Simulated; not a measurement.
# ZrRu, r2SCANh: a self-consistent calculation at fixed positions

Program: an electronic-structure code (development build), plane waves with its own PAW datasets. The cell is a known structure type with other elements put in, then strained and with its atoms displaced. It was generated, and needn't be a real material.

## Input

Lengths are in Å, energies in eV and positions fractional. Keys for the starting density, mixing and convergence are left out.

```yaml
crystal:
  lattice:
    - [3.148246, -0.011131, -0.046005]
    - [-0.011131, 3.14811, -0.00243]
    - [-0.046005, -0.00243, 3.289839]
  atoms:
    - { symbol: Zr, position: [0.513739, 0.493499, 0.498329] }
    - { symbol: Ru, position: [0.96572, 0.97253, 0.000444] }
kpoints:
  mp_grid: { grid: [4, 4, 4], shift: [0, 0, 0] }
magnetization:
  spin_polarized: false
scf:
  occupations: { method: fermi_dirac }
hamiltonian:
  pseudopotentials: { kind: paw }
  xc: r2scanh
basis:
  ecutwfc: 500
```

## Result

The hybrid ran on the mesh above. Its free energy and density were then corrected to a 6×6×6 mesh, by adding the change that an r2SCAN run showed between the two meshes.

- Free energy: -10086.1441 eV per cell, -5043.0721 eV per atom (its zero depends on the PAW datasets)
- Valence electrons: 28
- k-points at the start of the run: 36
- Spin: not polarised

Electrons near each atom are the smooth valence density's integral over a sphere (radii in Å: Zr 1.40, Ru 1.40). The spheres may overlap, only waves up to 11 Å⁻¹ are summed, and the values aren't ionic charges.

| Atom | Electrons |
|---|---|
| Zr 1 | 10.29 |
| Ru 2 | 15.41 |

Long-wave Fourier components of the smooth valence density, as the integral over the cell of the density times exp(-iG·r), in electrons:

| h k l | d, Å | Re | Im |
|---|---|---|---|
| 0 0 1 | 3.289 | 3.98 | -0.10 |
| 0 1 0 | 3.148 | 3.72 | 1.49 |
| 1 0 0 | 3.147 | 3.67 | 2.73 |
| 1 0 -1 | 2.307 | 11.0 | 1.16 |
| 0 1 -1 | 2.276 | 10.9 | 1.34 |
| 0 1 1 | 2.272 | 10.8 | 1.39 |
| 1 0 1 | 2.242 | 10.6 | 1.16 |
| 1 -1 0 | 2.234 | 10.6 | -0.19 |
| 1 1 0 | 2.218 | 10.0 | 2.39 |
| 1 -1 -1 | 1.864 | 2.31 | 0.60 |
| 1 1 -1 | 1.857 | 1.91 | 2.03 |
| 1 -1 1 | 1.832 | 2.24 | 0.49 |
| 1 1 1 | 1.821 | 1.86 | 1.87 |
| 0 0 2 | 1.644 | 5.77 | 0.02 |

This state isn't known to be the ground state.
